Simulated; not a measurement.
# Cu2O6C2H4, PBEsol +U: a self-consistent calculation at fixed positions

Program: an electronic-structure code (development build), plane waves with its own PAW datasets. The cell is strained, with displaced atoms. It was generated, and needn't be a real material.

## Input

Lengths are in Å, energies in eV and positions fractional. Keys for the starting density, mixing and convergence are left out.

```yaml
crystal:
  lattice:
    - [3.296842, -0.00888, 0.00541]
    - [-0.01619, 6.042914, 0.010636]
    - [-1.48857, 0.016745, 7.204075]
  atoms:
    - { symbol: Cu, position: [0.465839, 0.523238, 0.4996] }
    - { symbol: Cu, position: [0.52377, 0.003143, 0.496385] }
    - { symbol: O, position: [0.09071, 0.767985, 0.438828] }
    - { symbol: O, position: [0.885105, 0.256716, 0.542733] }
    - { symbol: O, position: [0.429187, 0.437156, 0.215432] }
    - { symbol: O, position: [0.561035, 0.944931, 0.779949] }
    - { symbol: O, position: [0.576842, 0.557216, 0.749781] }
    - { symbol: O, position: [0.376736, 0.059698, 0.218024] }
    - { symbol: C, position: [0.415442, 0.251497, 0.148194] }
    - { symbol: C, position: [0.58311, 0.748351, 0.837896] }
    - { symbol: H, position: [0.373203, 0.268127, 0.996532] }
    - { symbol: H, position: [0.594279, 0.732201, 0.004762] }
    - { symbol: H, position: [0.036744, 0.746801, 0.31082] }
    - { symbol: H, position: [0.967412, 0.245517, 0.6964] }
kpoints:
  mp_grid: { grid: [6, 3, 3], shift: [0.5, 0.0, 0.0] }
magnetization:
  spin_polarized: false
scf:
  occupations: { method: cold, width: 0.0117 }
  lower_state_search: "off"
hamiltonian:
  pseudopotentials: { kind: paw }
  xc: pbesol
  hubbard:
    projectors: all-electron-ortho-atomic
    sites: [{ species: Cu, l: d, u_eff: 6.94 }]
basis:
  ecutwfc: 420
```

## Result

- Free energy: -17090.2984 eV per cell, -1220.7356 eV per atom (its zero depends on the PAW datasets)
- Energy extrapolated to zero smearing: -17090.2984 eV per cell
- Valence electrons: 86
- k-points at the start of the run: 27
- Spin: not polarised

Electrons near each atom are the smooth valence density's integral over a sphere (radii in Å: Cu 1.40, O 0.95, C 1.06, H 0.66). The spheres may overlap, only waves up to 11 Å⁻¹ are summed, and the values aren't ionic charges.

| Atom | Electrons |
|---|---|
| Cu 1 | 19.02 |
| Cu 2 | 18.82 |
| O 3 | 5.83 |
| O 4 | 5.64 |
| O 5 | 5.96 |
| O 6 | 5.89 |
| O 7 | 5.86 |
| O 8 | 5.87 |
| C 9 | 5.61 |
| C 10 | 5.19 |
| H 11 | 0.85 |
| H 12 | 0.71 |
| H 13 | 1.15 |
| H 14 | 0.75 |

Eigenvalues of the Hubbard occupation matrices (for one spin):

- Cu 1 3d: 0.81 0.98 0.99 1.00 1.00
- Cu 2 3d: 0.81 0.98 1.00 1.00 1.00

Long-wave Fourier components of the smooth valence density, as its integral over the cell times exp(-iG·r), in electrons:

| h k l | d, Å | Re | Im |
|---|---|---|---|
| 0 0 1 | 7.207 | -38.2 | -0.79 |
| 0 1 0 | 6.043 | 0.42 | 1.81 |
| 0 1 1 | 4.638 | -7.49 | -3.39 |
| 0 1 -1 | 4.622 | 7.80 | -1.89 |
| 0 0 2 | 3.603 | 19.5 | -0.62 |
| 1 0 0 | 3.230 | -41.8 | -1.93 |
| 1 0 -1 | 3.196 | 29.0 | 0.63 |
| 0 1 2 | 3.100 | -11.7 | 3.70 |
| 0 1 -2 | 3.090 | 12.5 | -1.73 |
| 0 2 0 | 3.021 | 26.6 | -3.42 |
| 1 -1 0 | 2.854 | 0.67 | 4.74 |
| 1 1 0 | 2.843 | 0.59 | 1.85 |
| 1 -1 -1 | 2.833 | 19.0 | -5.35 |
| 1 1 -1 | 2.818 | -18.2 | -2.47 |

This state isn't known to be the ground state.
